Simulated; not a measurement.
# Sr2NiFeO6, a composed functional: a self-consistent calculation at fixed positions

Program: an electronic-structure code (development build), plane waves with its own PAW datasets. The cell is a known structure type with other elements put in, at an estimated volume. It was generated, and needn't be a real material.

## Input

Lengths are in Å, energies in eV and positions fractional. Keys for the starting density, mixing and convergence are left out.

```yaml
crystal:
  lattice:
    - [0.0, 5.56631046, 0.0]
    - [5.56631046, 0.0, 0.0]
    - [2.78315574, 2.78315574, -3.9491751]
  atoms:
    - { symbol: Sr, position: [0.75, 0.25, 0.5] }
    - { symbol: Sr, position: [0.25, 0.75, 0.5] }
    - { symbol: Ni, position: [0.5, 0.5, 0.0] }
    - { symbol: Fe, position: [0.0, 0.0, 0.0] }
    - { symbol: O, position: [0.235, 0.235, 0.53] }
    - { symbol: O, position: [0.765, 0.765, 0.47] }
    - { symbol: O, position: [0.248, 0.248, 0.0] }
    - { symbol: O, position: [0.248, 0.752, 0.0] }
    - { symbol: O, position: [0.752, 0.752, 0.0] }
    - { symbol: O, position: [0.752, 0.248, 0.0] }
kpoints:
  mp_grid: { grid: [4, 4, 5], shift: [0.5, 0.5, 0.5] }
magnetization:
  spin_polarized: false
scf:
  occupations: { method: fermi_dirac, width: 0.0399 }
  lower_state_search: "off"
hamiltonian:
  pseudopotentials: { kind: paw }
  xc:
    exchange: { pbe: { weight: 1.0, kappa: 0.73, mu: 0.1449 } }
    correlation: { pbe: { weight: 1.0, beta: 0.0467 } }
basis:
  ecutwfc: 420
```

## Result

- Free energy: -20656.2942 eV per cell, -2065.6294 eV per atom (its zero depends on the PAW datasets)
- Energy extrapolated to zero smearing: -20656.2491 eV per cell
- Valence electrons: 90
- k-points at the start of the run: 26
- Spin: not polarised

Electrons near each atom are the smooth valence density's integral over a sphere (radii in Å: Sr 1.40, Ni 1.38, Fe 1.40, O 0.95). The spheres may overlap, only waves up to 11 Å⁻¹ are summed, and the values aren't ionic charges.

| Atom | Electrons |
|---|---|
| Sr 1 | 8.01 |
| Sr 2 | 8.01 |
| Ni 3 | 17.90 |
| Fe 4 | 16.76 |
| O 5 | 5.58 |
| O 6 | 5.58 |
| O 7 | 5.57 |
| O 8 | 5.57 |
| O 9 | 5.57 |
| O 10 | 5.57 |

Long-wave Fourier components of the smooth valence density, as its integral over the cell times exp(-iG·r), in electrons:

| h k l | d, Å | Re | Im |
|---|---|---|---|
| 0 1 0 | 4.550 | -0.89 | 0.00 |
| 0 1 1 | 4.550 | -0.89 | 0.00 |
| 1 0 0 | 4.550 | -0.89 | 0.00 |
| 1 0 1 | 4.550 | -0.89 | 0.00 |
| 0 0 1 | 3.949 | 25.8 | 0.00 |
| 1 1 1 | 3.936 | 25.6 | 0.00 |
| 1 -1 0 | 3.936 | 25.6 | 0.00 |
| 1 1 0 | 2.788 | 23.7 | 0.00 |
| 1 1 2 | 2.788 | 23.7 | 0.00 |
| 1 -1 1 | 2.788 | 23.7 | 0.00 |
| 1 -1 -1 | 2.788 | 23.7 | 0.00 |
| 0 2 1 | 2.783 | 23.6 | 0.00 |
| 2 0 1 | 2.783 | 23.6 | 0.00 |
| 0 1 2 | 2.380 | -4.07 | 0.00 |

This state isn't known to be the ground state.
